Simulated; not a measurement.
# TbO4Bi2Cl, r2SCAN: a self-consistent calculation at fixed positions

Program: an electronic-structure code (development build), plane waves with its own PAW datasets. The cell is a known structure type with other elements put in, at an estimated volume. It was generated, and needn't be a real material.

## Input

Lengths are in Å, energies in eV and positions fractional. Keys for the starting density, mixing and convergence are left out.

```yaml
crystal:
  lattice:
    - [3.910983, 0.0, 0.0]
    - [0.0, 3.910983, 0.0]
    - [0.0, 0.0, 9.038034]
  atoms:
    - { symbol: Tb, position: [0.0, 0.0, 0.0] }
    - { symbol: O, position: [0.5, 0.0, 0.848] }
    - { symbol: O, position: [0.0, 0.5, 0.848] }
    - { symbol: O, position: [0.5, 0.0, 0.152] }
    - { symbol: O, position: [0.0, 0.5, 0.152] }
    - { symbol: Bi, position: [0.5, 0.5, 0.7196] }
    - { symbol: Bi, position: [0.5, 0.5, 0.2804] }
    - { symbol: Cl, position: [0.0, 0.0, 0.5] }
kpoints:
  mp_grid: { grid: [5, 5, 2], shift: [0.5, 0.5, 0.5] }
magnetization:
  spin_polarized: false
scf:
  occupations: { method: fermi_dirac, width: 0.0752 }
  lower_state_search: standard
hamiltonian:
  pseudopotentials: { kind: paw }
  xc: r2scan
basis:
  ecutwfc: 500
```

## Result

- Free energy: -38138.1461 eV per cell, -4767.2683 eV per atom (its zero depends on the PAW datasets)
- Energy extrapolated to zero smearing: -38138.1461 eV per cell
- Valence electrons: 80
- k-points at the start of the run: 25 (the crystal's symmetry wasn't imposed)
- Spin: not polarised

Electrons near each atom are the smooth valence density's integral over a sphere (radii in Å: Tb 1.40, O 0.95, Bi 1.40, Cl 1.28). The spheres may overlap, only waves up to 11 Å⁻¹ are summed, and the values aren't ionic charges.

| Atom | Electrons |
|---|---|
| Tb 1 | 16.77 |
| O 2 | 5.70 |
| O 3 | 5.70 |
| O 4 | 5.70 |
| O 5 | 5.70 |
| Bi 6 | 12.63 |
| Bi 7 | 12.63 |
| Cl 8 | 6.20 |

Long-wave Fourier components of the smooth valence density, as its integral over the cell times exp(-iG·r), in electrons:

| h k l | d, Å | Re | Im |
|---|---|---|---|
| 0 0 1 | 9.038 | 19.5 | 0.00 |
| 0 0 2 | 4.519 | -7.21 | 0.00 |
| 0 1 0 | 3.911 | -1.07 | 0.00 |
| 1 0 0 | 3.911 | -1.08 | 0.00 |
| 0 1 1 | 3.589 | 12.3 | 0.00 |
| 0 1 -1 | 3.589 | 12.3 | 0.00 |
| 1 0 1 | 3.589 | 12.3 | 0.00 |
| 1 0 -1 | 3.589 | 12.3 | 0.00 |
| 0 0 3 | 3.013 | -0.92 | 0.00 |
| 0 1 2 | 2.957 | 29.2 | 0.00 |
| 0 1 -2 | 2.957 | 29.2 | 0.00 |
| 1 0 2 | 2.957 | 29.2 | 0.00 |
| 1 0 -2 | 2.957 | 29.2 | 0.00 |
| 1 1 0 | 2.765 | 11.1 | 0.00 |

This state isn't known to be the ground state.
